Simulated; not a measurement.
# Al4C3, PBE: a self-consistent calculation at fixed positions

Program: an electronic-structure code (development build), plane waves with its own PAW datasets. The cell is strained, with displaced atoms. It was generated, and needn't be a real material.

## Input

Lengths are in Å, energies in eV and positions fractional. Keys for the starting density, mixing and convergence are left out.

```yaml
crystal:
  lattice:
    - [0.035848, -1.689874, 2.795037]
    - [0.648377, -1.668771, -2.850892]
    - [8.627944, -0.065633, 0.067713]
  atoms:
    - { symbol: Al, position: [0.325795, 0.563061, 0.11375] }
    - { symbol: C, position: [0.230693, 0.436224, 0.354129] }
    - { symbol: Al, position: [0.896179, 0.788425, 0.37277] }
    - { symbol: Al, position: [0.757628, 0.426251, 0.889509] }
    - { symbol: C, position: [0.794138, 0.561773, 0.647554] }
    - { symbol: C, position: [0.993478, 0.00679, 0.99811] }
    - { symbol: Al, position: [0.149153, 0.270589, 0.604918] }
kpoints:
  mp_grid: { grid: [6, 6, 2], shift: [0.0, 0.0, 0.0] }
magnetization:
  spin_polarized: false
scf:
  occupations: { method: fermi_dirac }
  lower_state_search: "off"
hamiltonian:
  pseudopotentials: { kind: paw }
  xc: pbe
basis:
  ecutwfc: 420
```

## Result

- Free energy: -2902.7501 eV per cell, -414.6786 eV per atom (its zero depends on the PAW datasets)
- Energy extrapolated to zero smearing: -2902.7417 eV per cell
- Valence electrons: 24
- k-points at the start of the run: 40
- Spin: not polarised

Electrons near each atom are the smooth valence density's integral over a sphere (radii in Å: Al 1.40, C 1.06). The spheres may overlap, only waves up to 11 Å⁻¹ are summed, and the values aren't ionic charges.

| Atom | Electrons |
|---|---|
| Al 1 | 2.62 |
| C 2 | 4.12 |
| Al 3 | 3.02 |
| Al 4 | 2.63 |
| C 5 | 4.03 |
| C 6 | 3.90 |
| Al 7 | 3.05 |

Long-wave Fourier components of the smooth valence density, as its integral over the cell times exp(-iG·r), in electrons:

| h k l | d, Å | Re | Im |
|---|---|---|---|
| 0 0 1 | 8.403 | -0.84 | -0.19 |
| 0 0 2 | 4.202 | 2.00 | 0.08 |
| 0 1 1 | 2.956 | 3.97 | -0.13 |
| 0 1 0 | 2.901 | -2.89 | -0.20 |
| 1 0 0 | 2.867 | 3.74 | 0.00 |
| 1 -1 0 | 2.825 | 3.67 | 0.24 |
| 1 0 1 | 2.825 | -2.57 | 0.68 |
| 0 0 3 | 2.801 | 6.91 | 0.12 |
| 1 -1 -1 | 2.758 | -2.45 | 0.69 |
| 0 1 2 | 2.688 | 4.59 | -0.05 |
| 1 0 -1 | 2.614 | 4.70 | -0.04 |
| 1 -1 1 | 2.604 | 4.67 | -0.17 |
| 0 1 -1 | 2.569 | 5.03 | -0.02 |
| 1 0 2 | 2.521 | 5.05 | -0.04 |

This state isn't known to be the ground state.
